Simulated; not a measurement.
# CuO2Ca2Br2, PBE +U with spin-orbit coupling: a self-consistent calculation at fixed positions

Program: an electronic-structure code (development build), plane waves with its own PAW datasets. The cell matches entry 2002175 of the Crystallography Open Database, at 1.004 times its volume per atom.

## Input

Lengths are in Å, energies in eV and positions fractional. Keys for the starting density, mixing and convergence are left out.

```yaml
crystal:
  lattice:
    - [0.0, 3.879785, 0.0]
    - [3.879785, 0.0, 0.0]
    - [1.939892, 1.939892, -8.642658]
  atoms:
    - { symbol: Cu, position: [0.0, 0.0, 0.0], spin: 1, spin_axis: [0.0, 1.0, 0.0] }
    - { symbol: O, position: [0.5, 0.0, 0.0] }
    - { symbol: O, position: [0.0, 0.5, 0.0] }
    - { symbol: Ca, position: [0.4097, 0.4097, 0.1806] }
    - { symbol: Ca, position: [0.5903, 0.5903, 0.8194] }
    - { symbol: Br, position: [0.1707, 0.1707, 0.6586] }
    - { symbol: Br, position: [0.8293, 0.8293, 0.3414] }
kpoints:
  mp_grid: { grid: [5, 5, 2], shift: [0.5, 0.5, 0.5] }
magnetization:
  noncollinear: true
  spin_orbit: true
scf:
  occupations: { method: fermi_dirac }
hamiltonian:
  pseudopotentials: { kind: paw_fr }
  xc: pbe
  hubbard:
    sites: [{ species: Cu, l: d, u_eff: 6.51 }]
    projectors: all-electron-ortho-atomic
basis:
  ecutwfc: 420
```

## Result

- Free energy: -16968.3141 eV per cell, -2424.0449 eV per atom (its zero depends on the PAW datasets)
- Energy extrapolated to zero smearing: -16968.2994 eV per cell
- Valence electrons: 65
- k-points at the start of the run: 25
- Spin: spinor wavefunctions
- Total spin moment of the cell: about (0.1, 0.3, 0.0) μB

Electrons near each atom are the smooth valence density's integral over a sphere (radii in Å: Cu 1.40, O 0.95, Ca 1.40, Br 1.40). The spheres may overlap, only waves up to 11 Å⁻¹ are summed, and the values aren't ionic charges. The spin moments are the program's own, under a smooth weight round each atom that overlaps its neighbours', so an atom can show some of a neighbour's spin and they needn't add up to the total.

| Atom | Electrons | Spin moment (x, y, z), μB |
|---|---|---|
| Cu 1 | 19.24 | 0.04, 0.21, 0.00 |
| O 2 | 5.68 | 0.01, 0.04, 0.00 |
| O 3 | 5.68 | 0.01, 0.04, 0.00 |
| Ca 4 | 8.47 | 0.00, 0.00, 0.00 |
| Ca 5 | 8.47 | 0.00, 0.00, 0.00 |
| Br 6 | 6.11 | 0.00, 0.01, 0.00 |
| Br 7 | 6.11 | 0.00, 0.01, 0.00 |

Eigenvalues of the Hubbard occupation matrices (spin and orbital together):

- Cu 1 3d: 0.70 0.88 0.98 0.98 1.00 1.00 1.00 1.00 1.00 1.00

Long-wave Fourier components of the smooth valence density, as its integral over the cell times exp(-iG·r), in electrons:

| h k l | d, Å | Re | Im |
|---|---|---|---|
| 0 0 1 | 8.643 | 30.7 | 0.00 |
| 0 0 2 | 4.321 | 14.1 | 0.00 |
| 0 1 0 | 3.786 | 8.55 | 0.00 |
| 1 0 0 | 3.786 | 8.55 | 0.00 |
| 0 1 1 | 3.786 | 8.55 | 0.00 |
| 1 0 1 | 3.786 | 8.55 | 0.00 |
| 0 1 2 | 3.218 | 9.87 | 0.00 |
| 0 1 -1 | 3.218 | 9.87 | 0.00 |
| 1 0 2 | 3.218 | 9.87 | 0.00 |
| 1 0 -1 | 3.218 | 9.87 | 0.00 |
| 0 0 3 | 2.881 | 17.6 | 0.00 |
| 1 1 1 | 2.743 | 20.6 | 0.00 |
| 1 -1 0 | 2.743 | 20.6 | 0.00 |
| 1 1 0 | 2.615 | 7.39 | 0.00 |

This state isn't known to be the ground state.
